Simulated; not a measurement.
# Se8Ho4Cu2K2, PBE: a self-consistent calculation at fixed positions

Program: an electronic-structure code (development build), plane waves with its own PAW datasets. The cell is strained, with displaced atoms. It was generated, and needn't be a real material.

## Input

Lengths are in Å, energies in eV and positions fractional. Keys for the starting density, mixing and convergence are left out.

```yaml
crystal:
  lattice:
    - [4.101281, -0.058037, 0.093788]
    - [2.148757, -6.938057, 0.027621]
    - [-0.3264, -0.039675, -13.758286]
  atoms:
    - { symbol: Se, position: [0.402188, 0.125981, 0.746626] }
    - { symbol: Se, position: [0.543806, 0.873767, 0.252101] }
    - { symbol: Se, position: [0.995046, 0.007396, 0.002965] }
    - { symbol: Se, position: [0.966054, 0.998069, 0.503449] }
    - { symbol: Se, position: [0.738175, 0.547576, 0.890227] }
    - { symbol: Se, position: [0.302449, 0.451989, 0.384653] }
    - { symbol: Se, position: [0.277034, 0.460078, 0.111791] }
    - { symbol: Se, position: [0.734938, 0.52273, 0.631298] }
    - { symbol: Ho, position: [0.592939, 0.734223, 0.083598] }
    - { symbol: Ho, position: [0.39203, 0.280462, 0.568494] }
    - { symbol: Ho, position: [0.377576, 0.271494, 0.941436] }
    - { symbol: Ho, position: [0.625503, 0.718576, 0.436473] }
    - { symbol: Cu, position: [0.806406, 0.347609, 0.754569] }
    - { symbol: Cu, position: [0.157516, 0.667257, 0.243674] }
    - { symbol: K, position: [0.154525, 0.758082, 0.748559] }
    - { symbol: K, position: [0.870434, 0.231272, 0.249976] }
kpoints:
  mp_grid: { grid: [5, 3, 2], shift: [0.0, 0.5, 0.0] }
magnetization:
  spin_polarized: false
scf:
  occupations: { method: fermi_dirac }
  lower_state_search: "off"
hamiltonian:
  pseudopotentials: { kind: paw }
  xc: pbe
basis:
  ecutwfc: 420
```

## Result

- Free energy: -105366.9591 eV per cell, -6585.4349 eV per atom (its zero depends on the PAW datasets)
- Energy extrapolated to zero smearing: -105365.5942 eV per cell
- Valence electrons: 268
- k-points at the start of the run: 16
- Spin: not polarised

Electrons near each atom are the smooth valence density's integral over a sphere (radii in Å: Se 1.40, Ho 1.40, Cu 1.40, K 1.40). The spheres may overlap, only waves up to 11 Å⁻¹ are summed, and the values aren't ionic charges.

| Atom | Electrons |
|---|---|
| Se 1 | 15.13 |
| Se 2 | 15.26 |
| Se 3 | 15.06 |
| Se 4 | 15.05 |
| Se 5 | 15.15 |
| Se 6 | 15.19 |
| Se 7 | 15.23 |
| Se 8 | 15.43 |
| Ho 9 | 19.07 |
| Ho 10 | 19.01 |
| Ho 11 | 18.95 |
| Ho 12 | 18.93 |
| Cu 13 | 18.97 |
| Cu 14 | 18.70 |
| K 15 | 7.90 |
| K 16 | 7.90 |

Long-wave Fourier components of the smooth valence density, as its integral over the cell times exp(-iG·r), in electrons:

| h k l | d, Å | Re | Im |
|---|---|---|---|
| 0 0 1 | 13.747 | 1.70 | -1.28 |
| 0 1 0 | 6.907 | -36.4 | -1.10 |
| 0 0 2 | 6.873 | 3.47 | -6.60 |
| 0 1 1 | 6.188 | 56.5 | -2.59 |
| 0 1 -1 | 6.155 | -55.9 | 3.34 |
| 0 1 2 | 4.888 | 14.4 | -5.61 |
| 0 1 -2 | 4.856 | 11.4 | -4.78 |
| 0 0 3 | 4.582 | -0.27 | -3.72 |
| 1 1 0 | 3.958 | -8.70 | -0.84 |
| 1 0 0 | 3.897 | -31.5 | 0.02 |
| 1 1 -1 | 3.848 | -24.9 | -4.02 |
| 0 1 3 | 3.830 | 14.8 | -7.08 |
| 0 1 -3 | 3.807 | -16.6 | -14.1 |
| 1 0 -1 | 3.796 | 26.6 | -7.75 |

This state isn't known to be the ground state.
